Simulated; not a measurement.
# La2Au4, a composed functional: a self-consistent calculation at fixed positions

Program: an electronic-structure code (development build), plane waves with its own PAW datasets. The cell is a known structure type with other elements put in, at an estimated volume, with no exact symmetry. It was generated, and needn't be a real material.

## Input

Lengths are in Å, energies in eV and positions fractional. Keys for the starting density, mixing and convergence are left out.

```yaml
crystal:
  lattice:
    - [-0.01680354, 4.0289526, 4.07487295]
    - [4.06277862, 0.0835778, 3.97449262]
    - [4.16243219, 4.02822584, -0.01607679]
  atoms:
    - { symbol: La, position: [0.007094, 0.010453, 0.015428] }
    - { symbol: La, position: [0.198943, 0.238307, 0.309729] }
    - { symbol: Au, position: [0.601257, 0.665932, 0.593017] }
    - { symbol: Au, position: [0.127397, 0.607402, 0.651719] }
    - { symbol: Au, position: [0.63408, 0.617709, 0.13498] }
    - { symbol: Au, position: [0.601823, 0.127678, 0.639923] }
kpoints:
  mp_grid: { grid: [4, 4, 4], shift: [0.0, 0.0, 0.5] }
magnetization:
  spin_polarized: false
scf:
  occupations: { method: fermi_dirac }
  lower_state_search: "off"
hamiltonian:
  pseudopotentials: { kind: paw }
  xc: { exchange: { rpbe: 0.14, rpw86: 0.86 }, correlation: lda }
basis:
  ecutwfc: 420
```

## Result

- Free energy: -65983.1210 eV per cell, -10997.1868 eV per atom (its zero depends on the PAW datasets)
- Energy extrapolated to zero smearing: -65983.0237 eV per cell
- Valence electrons: 98
- k-points at the start of the run: 32
- Spin: not polarised

Electrons near each atom are the smooth valence density's integral over a sphere (radii in Å: La 1.40, Au 1.40). The spheres may overlap, only waves up to 11 Å⁻¹ are summed, and the values aren't ionic charges.

| Atom | Electrons |
|---|---|
| La 1 | 8.31 |
| La 2 | 8.33 |
| Au 3 | 18.01 |
| Au 4 | 17.99 |
| Au 5 | 17.98 |
| Au 6 | 17.99 |

Long-wave Fourier components of the smooth valence density, as its integral over the cell times exp(-iG·r), in electrons:

| h k l | d, Å | Re | Im |
|---|---|---|---|
| 1 0 0 | 4.716 | -15.2 | 12.0 |
| 0 0 1 | 4.713 | -17.2 | 14.4 |
| 1 1 1 | 4.692 | -17.4 | -14.1 |
| 0 1 0 | 4.563 | -13.0 | 14.9 |
| 0 1 1 | 4.119 | 0.37 | 0.80 |
| 1 1 0 | 4.031 | -4.56 | -3.12 |
| 1 0 1 | 3.986 | 9.95 | 0.03 |
| 1 0 -1 | 2.923 | 6.46 | 2.96 |
| 1 1 2 | 2.895 | 7.22 | -7.57 |
| 2 1 1 | 2.865 | 7.09 | -0.86 |
| 1 2 1 | 2.840 | 7.15 | 1.16 |
| 1 -1 0 | 2.835 | 6.37 | 3.82 |
| 0 1 -1 | 2.804 | 5.16 | -2.27 |
| 0 1 2 | 2.501 | 17.8 | 15.4 |

This state isn't known to be the ground state.
